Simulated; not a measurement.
# NaBr6SCs2, PBE: a self-consistent calculation at fixed positions

Program: an electronic-structure code (development build), plane waves with its own PAW datasets. The cell is a known structure type with other elements put in, then strained and with its atoms displaced. It was generated, and needn't be a real material.

## Input

Lengths are in Å, energies in eV and positions fractional. Keys for the starting density, mixing and convergence are left out.

```yaml
crystal:
  lattice:
    - [-0.072608, 5.627783, 5.777433]
    - [5.406344, -0.092103, 5.796927]
    - [5.488384, 5.729318, -0.174143]
  atoms:
    - { symbol: Na, position: [0.485603, 0.504243, 0.490509] }
    - { symbol: Br, position: [0.789541, 0.246237, 0.282153] }
    - { symbol: Br, position: [0.241477, 0.778879, 0.201632] }
    - { symbol: Br, position: [0.237521, 0.747613, 0.80908] }
    - { symbol: Br, position: [0.767155, 0.228152, 0.790279] }
    - { symbol: Br, position: [0.243727, 0.235202, 0.783865] }
    - { symbol: Br, position: [0.785598, 0.793864, 0.210455] }
    - { symbol: S, position: [0.984878, 0.997312, 0.992513] }
    - { symbol: Cs, position: [0.266488, 0.290053, 0.249183] }
    - { symbol: Cs, position: [0.748732, 0.763582, 0.742874] }
kpoints:
  mp_grid: { grid: [3, 3, 3], shift: [0.0, 0.5, 0.5] }
magnetization:
  spin_polarized: false
scf:
  occupations: { method: fermi_dirac, width: 0.0178 }
  lower_state_search: "off"
hamiltonian:
  pseudopotentials: { kind: paw }
  xc: pbe
basis:
  ecutwfc: 420
```

## Result

- Free energy: -30437.7792 eV per cell, -3043.7779 eV per atom (its zero depends on the PAW datasets)
- Energy extrapolated to zero smearing: -30437.7761 eV per cell
- Valence electrons: 75
- k-points at the start of the run: 14
- Spin: not polarised

Electrons near each atom are the smooth valence density's integral over a sphere (radii in Å: Na 1.40, Br 1.40, S 1.32, Cs 1.40). The spheres may overlap, only waves up to 11 Å⁻¹ are summed, and the values aren't ionic charges.

| Atom | Electrons |
|---|---|
| Na 1 | 8.24 |
| Br 2 | 6.04 |
| Br 3 | 6.04 |
| Br 4 | 6.06 |
| Br 5 | 6.03 |
| Br 6 | 6.01 |
| Br 7 | 6.04 |
| S 8 | 5.04 |
| Cs 9 | 6.67 |
| Cs 10 | 6.67 |

Long-wave Fourier components of the smooth valence density, as its integral over the cell times exp(-iG·r), in electrons:

| h k l | d, Å | Re | Im |
|---|---|---|---|
| 0 0 1 | 6.701 | 3.40 | -0.50 |
| 0 1 0 | 6.572 | -0.33 | 0.03 |
| 1 0 0 | 6.551 | 0.38 | -0.69 |
| 1 1 1 | 6.440 | 1.20 | -0.95 |
| 1 1 0 | 5.870 | 11.9 | 4.42 |
| 1 0 1 | 5.722 | 10.7 | -2.76 |
| 0 1 1 | 5.482 | 11.2 | 4.46 |
| 0 1 -1 | 4.168 | 12.8 | 1.32 |
| 1 0 -1 | 4.062 | 12.3 | -1.55 |
| 2 1 1 | 4.031 | 10.6 | -0.71 |
| 1 1 2 | 3.961 | 13.3 | 4.41 |
| 1 -1 0 | 3.957 | 11.6 | 3.14 |
| 1 2 1 | 3.953 | 11.4 | 2.69 |
| 1 1 -1 | 3.570 | -4.41 | 1.53 |

This state isn't known to be the ground state.
